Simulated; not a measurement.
# FeI2, PBE: a self-consistent calculation at fixed positions

Program: an electronic-structure code (development build), plane waves with its own PAW datasets. The cell is a known structure type with other elements put in, then strained and with its atoms displaced. It was generated, and needn't be a real material.

## Input

Lengths are in Å, energies in eV and positions fractional. Keys for the starting density, mixing and convergence are left out.

```yaml
crystal:
  lattice:
    - [4.192112, 0.002706, -0.006185]
    - [-2.093713, 3.62875, 0.009313]
    - [-0.01014, 0.011776, 6.882929]
  atoms:
    - { symbol: Fe, position: [0.038974, 0.005902, 0.952566] }
    - { symbol: I, position: [0.333669, 0.648195, 0.259363] }
    - { symbol: I, position: [0.540834, 0.321067, 0.724276] }
kpoints:
  mp_grid: { grid: [5, 5, 3], shift: [0.5, 0.0, 0.5] }
magnetization:
  spin_polarized: false
scf:
  occupations: { method: fermi_dirac }
  lower_state_search: "off"
hamiltonian:
  pseudopotentials: { kind: paw }
  xc: pbe
basis:
  ecutwfc: 420
```

## Result

- Free energy: -19504.2081 eV per cell, -6501.4027 eV per atom (its zero depends on the PAW datasets)
- Energy extrapolated to zero smearing: -19504.0843 eV per cell
- Valence electrons: 50
- k-points at the start of the run: 38
- Spin: not polarised

Electrons near each atom are the smooth valence density's integral over a sphere (radii in Å: Fe 1.40, I 1.40). The spheres may overlap, only waves up to 11 Å⁻¹ are summed, and the values aren't ionic charges.

| Atom | Electrons |
|---|---|
| Fe 1 | 15.09 |
| I 2 | 14.99 |
| I 3 | 15.06 |

Long-wave Fourier components of the smooth valence density, as its integral over the cell times exp(-iG·r), in electrons:

| h k l | d, Å | Re | Im |
|---|---|---|---|
| 0 0 1 | 6.883 | 10.8 | 4.10 |
| 1 0 0 | 3.632 | -5.02 | -10.2 |
| 0 1 0 | 3.630 | 0.49 | -1.64 |
| 1 -1 0 | 3.628 | 9.80 | -3.30 |
| 0 0 2 | 3.441 | -11.8 | 4.69 |
| 0 1 1 | 3.215 | 30.5 | 5.92 |
| 1 -1 -1 | 3.215 | -9.92 | -10.9 |
| 1 0 -1 | 3.214 | 23.8 | -1.24 |
| 1 0 1 | 3.211 | 1.86 | -4.16 |
| 0 1 -1 | 3.206 | -5.81 | -4.72 |
| 1 -1 1 | 3.204 | 31.7 | 8.33 |
| 1 -1 -2 | 2.502 | 12.3 | -6.34 |
| 0 1 2 | 2.502 | 13.8 | 6.48 |
| 1 0 -2 | 2.499 | 17.1 | -4.53 |

This state isn't known to be the ground state.
